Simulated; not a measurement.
# K2Au8Sn4Ge, a composed functional: a self-consistent calculation at fixed positions

Program: an electronic-structure code (development build), plane waves with its own PAW datasets. The cell is a crystal's, with a point defect. It was generated, and needn't be a real material.

## Input

Lengths are in Å, energies in eV and positions fractional. Keys for the starting density, mixing and convergence are left out.

```yaml
crystal:
  lattice:
    - [-4.508749, 4.624625, 4.146409]
    - [4.540261, -4.566745, 4.117885]
    - [4.467622, 4.525618, -4.083795]
  atoms:
    - { symbol: K, position: [0.49256, 0.002439, 0.500039] }
    - { symbol: K, position: [0.999987, 0.503872, 0.501136] }
    - { symbol: Au, position: [0.24168, 0.226936, 0.301114] }
    - { symbol: Au, position: [0.761877, 0.07427, 0.007646] }
    - { symbol: Au, position: [0.929434, 0.935664, 0.703456] }
    - { symbol: Au, position: [0.0611, 0.758955, 0.988629] }
    - { symbol: Au, position: [0.742021, 0.441929, 0.008662] }
    - { symbol: Au, position: [0.271539, 0.254594, 0.696803] }
    - { symbol: Au, position: [0.427502, 0.728981, 0.99079] }
    - { symbol: Au, position: [0.55771, 0.575263, 0.304109] }
    - { symbol: Sn, position: [0.600664, 0.610841, 0.711099] }
    - { symbol: Sn, position: [0.39151, 0.104419, 0.001279] }
    - { symbol: Sn, position: [0.898253, 0.894132, 0.284327] }
    - { symbol: Sn, position: [0.099072, 0.390352, 0.997177] }
    - { symbol: Ge, position: [0.966691, 0.230064, 0.685537] }
kpoints:
  mp_grid: { grid: [3, 3, 3], shift: [0.5, 0.0, 0.5] }
magnetization:
  spin_polarized: false
scf:
  occupations: { method: gaussian, width: 0.0487 }
  lower_state_search: "off"
hamiltonian:
  pseudopotentials: { kind: paw }
  xc: { exchange: r2scan, correlation: pbe }
basis:
  ecutwfc: 500
```

## Result

- Free energy: -136830.7566 eV per cell, -9122.0504 eV per atom (its zero depends on the PAW datasets)
- Energy extrapolated to zero smearing: -136830.7536 eV per cell
- Valence electrons: 240
- k-points at the start of the run: 14
- Spin: not polarised

Electrons near each atom are the smooth valence density's integral over a sphere (radii in Å: K 1.40, Au 1.40, Sn 1.40, Ge 1.40). The spheres may overlap, only waves up to 11 Å⁻¹ are summed, and the values aren't ionic charges.

| Atom | Electrons |
|---|---|
| K 1 | 7.87 |
| K 2 | 7.89 |
| Au 3 | 17.88 |
| Au 4 | 17.87 |
| Au 5 | 18.13 |
| Au 6 | 17.90 |
| Au 7 | 17.88 |
| Au 8 | 18.09 |
| Au 9 | 17.87 |
| Au 10 | 17.84 |
| Sn 11 | 12.20 |
| Sn 12 | 12.20 |
| Sn 13 | 12.20 |
| Sn 14 | 12.80 |
| Ge 15 | 14.38 |

Long-wave Fourier components of the smooth valence density, as its integral over the cell times exp(-iG·r), in electrons:

| h k l | d, Å | Re | Im |
|---|---|---|---|
| 1 -1 0 | 6.448 | 47.0 | 11.2 |
| 0 0 1 | 6.390 | 44.7 | 12.3 |
| 1 0 0 | 6.175 | 11.7 | 1.67 |
| 0 1 0 | 6.113 | 2.47 | -11.6 |
| 0 1 -1 | 6.090 | -11.6 | 3.49 |
| 1 0 -1 | 6.066 | -0.79 | -11.4 |
| 1 -1 1 | 4.575 | -46.6 | -5.41 |
| 1 -1 -1 | 4.504 | -25.2 | -3.31 |
| 1 1 -1 | 4.132 | 17.7 | 1.14 |
| 2 -1 0 | 3.682 | -8.35 | -6.41 |
| 1 0 1 | 3.670 | -2.84 | 23.5 |
| 1 -2 1 | 3.655 | -0.33 | 3.74 |
| 1 -2 0 | 3.642 | -6.33 | 10.6 |
| 2 -1 -1 | 3.639 | 15.5 | -14.8 |

This state isn't known to be the ground state.
